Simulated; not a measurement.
# V2O4, a composed functional: a self-consistent calculation at fixed positions

Program: an electronic-structure code (development build), plane waves with its own PAW datasets. The cell matches entry 4336391 of the Crystallography Open Database, at 0.982 times its volume per atom.

## Input

Lengths are in Å, energies in eV and positions fractional. Keys for the starting density, mixing and convergence are left out.

```yaml
crystal:
  lattice:
    - [4.571042, 0.0, 0.0]
    - [0.0, 4.571042, 0.0]
    - [0.0, 0.0, 2.834498]
  atoms:
    - { symbol: V, position: [0.0, 0.0, 0.0], spin: 2.0 }
    - { symbol: V, position: [0.5, 0.5, 0.5], spin: -2.0 }
    - { symbol: O, position: [0.6999, 0.6999, 0.0] }
    - { symbol: O, position: [0.8001, 0.1999, 0.5] }
    - { symbol: O, position: [0.3001, 0.3001, 0.0] }
    - { symbol: O, position: [0.1999, 0.8001, 0.5] }
kpoints:
  mp_grid: { grid: [4, 4, 6], shift: [0, 0, 0] }
magnetization:
  spin_polarized: true
scf:
  occupations: { method: fermi_dirac, width: 0.0235 }
hamiltonian:
  pseudopotentials: { kind: paw }
  xc:
    exchange: pbe
    correlation: pbe
    exx: { coeff: 0.446, omega: 0.288 }
basis:
  ecutwfc: 420
```

## Result

- Free energy: -8094.4038 eV per cell, -1349.0673 eV per atom (its zero depends on the PAW datasets)
- Energy extrapolated to zero smearing: -8094.4038 eV per cell
- Valence electrons: 50
- k-points at the start of the run: 28
- Spin: collinear
- Total spin moment of the cell: about 0.0 μB

Electrons near each atom are the smooth valence density's integral over a sphere (radii in Å: V 1.40, O 0.95). The spheres may overlap, only waves up to 11 Å⁻¹ are summed, and the values aren't ionic charges. The spin moments are the program's own, from other spheres that don't overlap.

| Atom | Electrons | Spin moment, μB |
|---|---|---|
| V 1 | 13.24 | 0.81 |
| V 2 | 13.24 | -0.81 |
| O 3 | 5.84 | -0.03 |
| O 4 | 5.84 | 0.03 |
| O 5 | 5.84 | -0.03 |
| O 6 | 5.84 | 0.03 |

Long-wave Fourier components of the smooth valence density, as its integral over the cell times exp(-iG·r), in electrons:

| h k l | d, Å | Re | Im |
|---|---|---|---|
| 1 1 0 | 3.232 | 18.7 | 0.00 |
| 1 -1 0 | 3.232 | 18.7 | 0.00 |
| 0 1 1 | 2.409 | 8.72 | 0.00 |
| 0 1 -1 | 2.409 | 8.72 | 0.00 |
| 1 0 1 | 2.409 | 8.72 | 0.00 |
| 1 0 -1 | 2.409 | 8.72 | 0.00 |
| 0 2 0 | 2.285 | 1.34 | 0.00 |
| 2 0 0 | 2.285 | 1.34 | 0.00 |
| 1 1 1 | 2.131 | -11.9 | 0.00 |
| 1 1 -1 | 2.131 | -11.9 | 0.00 |
| 1 -1 1 | 2.131 | 11.9 | 0.00 |
| 1 -1 -1 | 2.131 | 11.9 | 0.00 |
| 1 2 0 | 2.044 | 7.26 | 0.00 |
| 1 -2 0 | 2.044 | -7.26 | 0.00 |

This state isn't known to be the ground state.
